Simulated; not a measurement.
# Cs2Mn2Cl6, PBE: a self-consistent calculation at fixed positions

Program: an electronic-structure code (development build), plane waves with its own PAW datasets. The cell is a known structure type with other elements put in, at an estimated volume. It was generated, and needn't be a real material.

## Input

Lengths are in Å, energies in eV and positions fractional. Keys for the starting density, mixing and convergence are left out.

```yaml
crystal:
  lattice:
    - [7.24632741, 0.0, 0.0]
    - [-3.62316421, 6.27550602, 0.0]
    - [0.0, 0.0, 6.04800023]
  atoms:
    - { symbol: Cs, position: [0.3333, 0.6667, 0.75] }
    - { symbol: Cs, position: [0.6666, 0.3333, 0.25] }
    - { symbol: Mn, position: [0.0, 0.0, 0.0] }
    - { symbol: Mn, position: [0.0, 0.0, 0.5] }
    - { symbol: Cl, position: [0.15752, 0.31504, 0.25] }
    - { symbol: Cl, position: [0.84248, 0.15752, 0.75] }
    - { symbol: Cl, position: [0.68496, 0.84248, 0.25] }
    - { symbol: Cl, position: [0.84248, 0.68496, 0.75] }
    - { symbol: Cl, position: [0.15752, 0.84248, 0.25] }
    - { symbol: Cl, position: [0.31504, 0.15752, 0.75] }
  symmetry: { detect: false, time_reversal: true }
kpoints:
  mp_grid: { grid: [3, 3, 3], shift: [0.0, 0.0, 0.5] }
magnetization:
  spin_polarized: true
scf:
  occupations: { method: fermi_dirac, width: 0.0208 }
  lower_state_search: "off"
hamiltonian:
  pseudopotentials: { kind: paw }
  xc: pbe
basis:
  ecutwfc: 420
```

## Result

- Free energy: -25631.2583 eV per cell, -2563.1258 eV per atom (its zero depends on the PAW datasets)
- Energy extrapolated to zero smearing: -25631.2583 eV per cell
- Valence electrons: 90
- k-points at the start of the run: 14
- Spin: collinear
- Total spin moment of the cell: about 0.0 μB

Electrons near each atom are the smooth valence density's integral over a sphere (radii in Å: Cs 1.40, Mn 1.40, Cl 1.28). The spheres may overlap, only waves up to 11 Å⁻¹ are summed, and the values aren't ionic charges. The spin moments are the program's own, from other spheres that don't overlap.

| Atom | Electrons | Spin moment, μB |
|---|---|---|
| Cs 1 | 6.68 | 0.00 |
| Cs 2 | 6.68 | 0.00 |
| Mn 3 | 14.07 | -4.25 |
| Mn 4 | 14.07 | 4.25 |
| Cl 5 | 6.26 | 0.00 |
| Cl 6 | 6.26 | 0.00 |
| Cl 7 | 6.26 | 0.00 |
| Cl 8 | 6.26 | 0.00 |
| Cl 9 | 6.26 | 0.00 |
| Cl 10 | 6.26 | 0.00 |

Long-wave Fourier components of the smooth valence density, as the integral over the cell of the density times exp(-iG·r), in electrons:

| h k l | d, Å | Re | Im |
|---|---|---|---|
| 0 1 0 | 6.276 | 28.6 | 0.00 |
| 1 -1 0 | 6.276 | 28.6 | 0.00 |
| 1 0 0 | 6.276 | 28.6 | 0.00 |
| 0 1 1 | 4.355 | -1.15 | 0.00 |
| 0 1 -1 | 4.355 | 1.15 | 0.00 |
| 1 -1 1 | 4.355 | -1.15 | 0.00 |
| 1 -1 -1 | 4.355 | 1.15 | 0.00 |
| 1 0 1 | 4.355 | 1.15 | 0.00 |
| 1 0 -1 | 4.355 | -1.15 | 0.00 |
| 1 -2 0 | 3.623 | 22.3 | 0.00 |
| 1 1 0 | 3.623 | 22.3 | 0.00 |
| 2 -1 0 | 3.623 | 22.3 | 0.01 |
| 0 2 0 | 3.138 | 6.78 | 0.00 |
| 2 -2 0 | 3.138 | 6.79 | 0.00 |

This state isn't known to be the ground state.
